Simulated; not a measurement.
# O3VTm, a composed functional: a self-consistent calculation at fixed positions

Program: an electronic-structure code (development build), plane waves with its own PAW datasets. The cell is a known structure type with other elements put in, at an estimated volume. It was generated, and needn't be a real material.

## Input

Lengths are in Å, energies in eV and positions fractional. Keys for the starting density, mixing and convergence are left out.

```yaml
crystal:
  lattice:
    - [3.784167, 0.0, 0.0]
    - [0.0, 3.784167, 0.0]
    - [0.0, 0.0, 3.784167]
  atoms:
    - { symbol: O, position: [0.5, 0.5, 0.0] }
    - { symbol: O, position: [0.0, 0.5, 0.5] }
    - { symbol: O, position: [0.5, 0.0, 0.5] }
    - { symbol: V, position: [0.5, 0.5, 0.5] }
    - { symbol: Tm, position: [0.0, 0.0, 0.0] }
kpoints:
  mp_grid: { grid: [5, 5, 5], shift: [0.0, 0.0, 0.0] }
magnetization:
  spin_polarized: false
scf:
  occupations: { method: fermi_dirac }
  lower_state_search: "off"
hamiltonian:
  pseudopotentials: { kind: paw }
  xc: { exchange: { rpbe: 0.49, slater: 0.51 }, correlation: pbe }
basis:
  ecutwfc: 420
```

## Result

- Free energy: -17315.6984 eV per cell, -3463.1397 eV per atom (its zero depends on the PAW datasets)
- Energy extrapolated to zero smearing: -17315.4858 eV per cell
- Valence electrons: 54
- k-points at the start of the run: 10
- Spin: not polarised

Electrons near each atom are the smooth valence density's integral over a sphere (radii in Å: O 0.95, V 1.40, Tm 1.40). The spheres may overlap, only waves up to 11 Å⁻¹ are summed, and the values aren't ionic charges.

| Atom | Electrons |
|---|---|
| O 1 | 5.73 |
| O 2 | 5.73 |
| O 3 | 5.73 |
| V 4 | 13.93 |
| Tm 5 | 20.79 |

Long-wave Fourier components of the smooth valence density, as the integral over the cell of the density times exp(-iG·r), in electrons:

| h k l | d, Å | Re | Im |
|---|---|---|---|
| 0 0 1 | 3.784 | 3.17 | 0.00 |
| 0 1 0 | 3.784 | 3.17 | 0.00 |
| 1 0 0 | 3.784 | 3.17 | 0.00 |
| 0 1 1 | 2.676 | 18.2 | 0.00 |
| 0 1 -1 | 2.676 | 18.2 | 0.00 |
| 1 0 1 | 2.676 | 18.2 | 0.00 |
| 1 0 -1 | 2.676 | 18.2 | 0.00 |
| 1 1 0 | 2.676 | 18.2 | 0.00 |
| 1 -1 0 | 2.676 | 18.2 | 0.00 |
| 1 1 1 | 2.185 | 16.6 | 0.00 |
| 1 1 -1 | 2.185 | 16.6 | 0.00 |
| 1 -1 1 | 2.185 | 16.6 | 0.00 |
| 1 -1 -1 | 2.185 | 16.6 | 0.00 |
| 0 0 2 | 1.892 | 24.6 | 0.00 |

This state isn't known to be the ground state. Spin polarisation was switched off, and a magnetic state may lie much lower.
